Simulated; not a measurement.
# Nb2P2S2, PBEsol: a self-consistent calculation at fixed positions

Program: an electronic-structure code (development build), plane waves with its own PAW datasets. The cell matches entry 4343765 of the Crystallography Open Database, at 1.007 times its volume per atom.

## Input

Lengths are in Å, energies in eV and positions fractional. Keys for the starting density, mixing and convergence are left out.

```yaml
crystal:
  lattice:
    - [0.0, 0.0, 4.736021]
    - [3.446019, 0.0, 0.0]
    - [1.72301, 5.953855, -2.368011]
  atoms:
    - { symbol: Nb, position: [0.6232, 0.8768, 0.2464], spin: 1, spin_axis: [-0.68532, 0.10537, 0.72057] }
    - { symbol: Nb, position: [0.3768, 0.1232, 0.7536], spin: 1, spin_axis: [-0.05736, 0.17172, -0.98347] }
    - { symbol: P, position: [0.235, 0.5, 0.0] }
    - { symbol: P, position: [0.765, 0.5, 0.0] }
    - { symbol: S, position: [0.212, 0.788, 0.424] }
    - { symbol: S, position: [0.788, 0.212, 0.576] }
kpoints:
  mp_grid: { grid: [4, 5, 3], shift: [0.0, 0.5, 0.5] }
magnetization:
  noncollinear: true
  spin_orbit: false
scf:
  occupations: { method: fermi_dirac }
hamiltonian:
  pseudopotentials: { kind: paw }
  xc: pbesol
total_charge: 1
basis:
  ecutwfc: 420
```

## Result

- Free energy: -12259.5753 eV per cell, -2043.2626 eV per atom (its zero depends on the PAW datasets)
- Energy extrapolated to zero smearing: -12259.5503 eV per cell
- Valence electrons: 47
- k-points at the start of the run: 31
- Spin: spinor wavefunctions, with every site's spin moment under 0.01 μB

Electrons near each atom are the smooth valence density's integral over a sphere (radii in Å: Nb 1.40, P 1.39, S 1.32). The spheres may overlap, only waves up to 11 Å⁻¹ are summed, and the values aren't ionic charges.

| Atom | Electrons |
|---|---|
| Nb 1 | 11.30 |
| Nb 2 | 11.30 |
| P 3 | 4.78 |
| P 4 | 4.78 |
| S 5 | 5.30 |
| S 6 | 5.30 |

Long-wave Fourier components of the smooth valence density, as its integral over the cell times exp(-iG·r), in electrons:

| h k l | d, Å | Re | Im |
|---|---|---|---|
| 0 0 1 | 5.954 | -0.47 | 0.00 |
| 1 0 0 | 4.401 | -10.8 | 0.00 |
| 1 0 -1 | 4.401 | -10.8 | 0.00 |
| 0 1 0 | 3.310 | 7.83 | 0.00 |
| 0 1 1 | 3.310 | 7.83 | 0.00 |
| 1 0 1 | 3.042 | 6.00 | 0.00 |
| 1 0 -2 | 3.042 | 6.00 | 0.00 |
| 0 0 2 | 2.977 | -6.88 | 0.00 |
| 1 1 0 | 2.787 | -8.07 | 0.00 |
| 1 -1 -1 | 2.787 | -8.06 | 0.00 |
| 0 1 2 | 2.602 | -12.5 | 0.00 |
| 0 1 -1 | 2.602 | -12.5 | 0.00 |
| 1 1 -1 | 2.524 | -3.62 | 0.00 |
| 1 -1 -2 | 2.524 | -3.62 | 0.00 |

This state isn't known to be the ground state.
